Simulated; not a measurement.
# YPd2Sn, PBE: a self-consistent calculation at fixed positions

Program: an electronic-structure code (development build), plane waves with its own PAW datasets. The cell is strained, with displaced atoms. It was generated, and needn't be a real material.

## Input

Lengths are in Å, energies in eV and positions fractional. Keys for the starting density, mixing and convergence are left out.

```yaml
crystal:
  lattice:
    - [0.009323, 3.374386, 3.436392]
    - [3.357447, 0.077477, 3.368238]
    - [3.420318, 3.369103, 0.014606]
  atoms:
    - { symbol: "Y", position: [0.520338, 0.499704, 0.466382] }
    - { symbol: Pd, position: [0.271384, 0.2362, 0.217127] }
    - { symbol: Pd, position: [0.793095, 0.719601, 0.733873] }
    - { symbol: Sn, position: [0.977945, 0.989651, 0.005637] }
kpoints:
  mp_grid: { grid: [5, 5, 5], shift: [0.5, 0.5, 0.0] }
magnetization:
  spin_polarized: false
scf:
  occupations: { method: fermi_dirac, width: 0.0207 }
  lower_state_search: "off"
hamiltonian:
  pseudopotentials: { kind: paw }
  xc: pbe
basis:
  ecutwfc: 420
```

## Result

- Free energy: -23821.8995 eV per cell, -5955.4749 eV per atom (its zero depends on the PAW datasets)
- Energy extrapolated to zero smearing: -23821.8986 eV per cell
- Valence electrons: 61
- k-points at the start of the run: 63
- Spin: not polarised

Electrons near each atom are the smooth valence density's integral over a sphere (radii in Å: Y 1.40, Pd 1.40, Sn 1.40). The spheres may overlap, only waves up to 11 Å⁻¹ are summed, and the values aren't ionic charges.

| Atom | Electrons |
|---|---|
| Y 1 | 9.00 |
| Pd 2 | 17.35 |
| Pd 3 | 17.35 |
| Sn 4 | 12.34 |

Long-wave Fourier components of the smooth valence density, as the integral over the cell of the density times exp(-iG·r), in electrons:

| h k l | d, Å | Re | Im |
|---|---|---|---|
| 1 1 1 | 3.931 | 1.07 | 0.91 |
| 1 0 0 | 3.915 | 4.90 | 1.85 |
| 0 0 1 | 3.908 | 4.68 | -1.56 |
| 0 1 0 | 3.811 | 1.64 | 0.43 |
| 1 1 0 | 3.394 | -10.7 | 2.70 |
| 0 1 1 | 3.383 | -9.58 | -5.85 |
| 1 0 1 | 3.332 | -10.3 | 2.64 |
| 1 0 -1 | 2.416 | 27.9 | -6.79 |
| 2 1 1 | 2.408 | 28.7 | -0.30 |
| 1 1 2 | 2.400 | 28.3 | 6.51 |
| 1 2 1 | 2.377 | 28.2 | 6.05 |
| 0 1 -1 | 2.349 | 28.2 | -0.41 |
| 1 -1 0 | 2.348 | 27.2 | -6.13 |
| 2 1 0 | 2.062 | 0.96 | 2.94 |

This state isn't known to be the ground state.
